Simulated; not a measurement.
# Cu4FeAs2, a composed functional: a self-consistent calculation at fixed positions

Program: an electronic-structure code (development build), plane waves with its own PAW datasets. The cell is a known structure type with other elements put in, at an estimated volume. It was generated, and needn't be a real material.

## Input

Lengths are in Å, energies in eV and positions fractional. Keys for the starting density, mixing and convergence are left out.

```yaml
crystal:
  lattice:
    - [1.995272, 3.455911, 0.0]
    - [-1.995272, 3.455911, 0.0]
    - [0.0, -2.303941, 7.689225]
  atoms:
    - { symbol: Cu, position: [0.1438, 0.1438, 0.4314] }
    - { symbol: Cu, position: [0.8562, 0.8562, 0.5686] }
    - { symbol: Cu, position: [0.4423, 0.4423, 0.3269] }
    - { symbol: Cu, position: [0.5577, 0.5577, 0.6731] }
    - { symbol: Fe, position: [0.0, 0.0, 0.0] }
    - { symbol: As, position: [0.2436, 0.2436, 0.7308] }
    - { symbol: As, position: [0.7564, 0.7564, 0.2692] }
kpoints:
  mp_grid: { grid: [3, 3, 1], shift: [0, 0, 0] }
magnetization:
  spin_polarized: false
scf:
  occupations: { method: fermi_dirac }
hamiltonian:
  pseudopotentials: { kind: paw }
  xc: { exchange: pbesol, correlation: pbesol, exx: { coeff: 0.333 } }
basis:
  ecutwfc: 420
```

## Result

The hybrid ran on the mesh above. Its free energy and density were then corrected to a 5×5×3 mesh, by adding the change that a PBEsol run showed between the two meshes.

- Free energy: -40522.9743 eV per cell, -5788.9963 eV per atom (its zero depends on the PAW datasets)
- Valence electrons: 122
- k-points at the start of the run: 4
- Spin: not polarised

Electrons near each atom are the smooth valence density's integral over a sphere (radii in Å: Cu 1.40, Fe 1.40, As 1.40). The spheres may overlap, only waves up to 11 Å⁻¹ are summed, and the values aren't ionic charges.

| Atom | Electrons |
|---|---|
| Cu 1 | 18.98 |
| Cu 2 | 18.98 |
| Cu 3 | 18.95 |
| Cu 4 | 18.95 |
| Fe 5 | 14.65 |
| As 6 | 14.37 |
| As 7 | 14.37 |

Long-wave Fourier components of the smooth valence density, as its integral over the cell times exp(-iG·r), in electrons:

| h k l | d, Å | Re | Im |
|---|---|---|---|
| 0 0 1 | 7.689 | -38.1 | 0.00 |
| 0 0 2 | 3.845 | -7.00 | 0.00 |
| 1 0 0 | 3.418 | 3.19 | 0.00 |
| 0 1 0 | 3.418 | 3.19 | 0.00 |
| 1 1 -1 | 3.418 | 3.19 | 0.00 |
| 0 1 -1 | 3.311 | 6.29 | 0.00 |
| 1 0 -1 | 3.311 | 6.29 | 0.00 |
| 1 1 0 | 3.311 | 6.28 | 0.00 |
| 1 0 1 | 2.964 | 8.52 | 0.00 |
| 0 1 1 | 2.964 | 8.52 | 0.00 |
| 1 1 -2 | 2.964 | 8.53 | 0.00 |
| 0 1 -2 | 2.766 | 15.9 | 0.00 |
| 1 0 -2 | 2.766 | 15.9 | 0.00 |
| 1 1 1 | 2.766 | 15.9 | 0.00 |

This state isn't known to be the ground state.
